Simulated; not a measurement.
# Tl3AsS3P, a composed functional: a self-consistent calculation at fixed positions

Program: an electronic-structure code (development build), plane waves with its own PAW datasets. The cell is a crystal's, with a point defect. It was generated, and needn't be a real material.

## Input

Lengths are in Å, energies in eV and positions fractional. Keys for the starting density, mixing and convergence are left out.

```yaml
crystal:
  lattice:
    - [6.469793, -0.098644, -0.170452]
    - [-1.864084, 6.202866, -0.080764]
    - [-1.885387, -2.415507, 5.713129]
  atoms:
    - { symbol: Tl, position: [0.991454, 0.993217, 0.619812] }
    - { symbol: Tl, position: [0.606168, 0.001887, 0.00392] }
    - { symbol: Tl, position: [0.006913, 0.615098, 0.998243] }
    - { symbol: As, position: [0.439265, 0.435603, 0.440332] }
    - { symbol: S, position: [0.426227, 0.431312, 0.068938] }
    - { symbol: S, position: [0.066075, 0.428575, 0.435308] }
    - { symbol: S, position: [0.438705, 0.056416, 0.430359] }
    - { symbol: P, position: [0.364263, 0.821573, 0.566972] }
kpoints:
  mp_grid: { grid: [2, 2, 2], shift: [0, 0, 0] }
magnetization:
  spin_polarized: false
scf:
  occupations: { method: fermi_dirac }
hamiltonian:
  pseudopotentials: { kind: paw }
  xc:
    exchange: pbe
    correlation: pbe
    exx: { coeff: 0.211, omega: 0.289 }
basis:
  ecutwfc: 420
```

## Result

The hybrid ran on the mesh above. Its free energy and density were then corrected to a 3×3×3 mesh, by adding the change that a PBE run showed between the two meshes.

- Free energy: -42660.8043 eV per cell, -5332.6005 eV per atom (its zero depends on the PAW datasets)
- Valence electrons: 77
- k-points at the start of the run: 8
- Spin: not polarised

Electrons near each atom are the smooth valence density's integral over a sphere (radii in Å: Tl 1.40, As 1.40, S 1.32, P 1.39). The spheres may overlap, only waves up to 11 Å⁻¹ are summed, and the values aren't ionic charges.

| Atom | Electrons |
|---|---|
| Tl 1 | 11.15 |
| Tl 2 | 11.27 |
| Tl 3 | 11.13 |
| As 4 | 13.91 |
| S 5 | 5.17 |
| S 6 | 5.23 |
| S 7 | 5.55 |
| P 8 | 4.93 |

Long-wave Fourier components of the smooth valence density, as its integral over the cell times exp(-iG·r), in electrons:

| h k l | d, Å | Re | Im |
|---|---|---|---|
| 0 1 0 | 5.616 | -1.38 | -0.23 |
| 0 0 1 | 5.609 | -6.48 | -2.15 |
| 1 0 0 | 5.568 | -6.16 | -6.79 |
| 1 0 -1 | 5.239 | 7.20 | 1.14 |
| 1 -1 0 | 5.223 | 1.79 | 1.20 |
| 0 1 -1 | 5.192 | 6.52 | -3.56 |
| 1 -1 -1 | 3.856 | -20.0 | -2.13 |
| 1 1 -1 | 3.805 | -23.3 | 2.87 |
| 1 -1 1 | 3.789 | -20.0 | 0.42 |
| 0 1 1 | 3.335 | -2.30 | 17.8 |
| 1 1 0 | 3.310 | 0.18 | 18.4 |
| 1 0 1 | 3.303 | 1.59 | 19.7 |
| 1 0 -2 | 3.098 | -10.1 | 8.58 |
| 1 -2 0 | 3.094 | -10.1 | 13.1 |

This state isn't known to be the ground state.
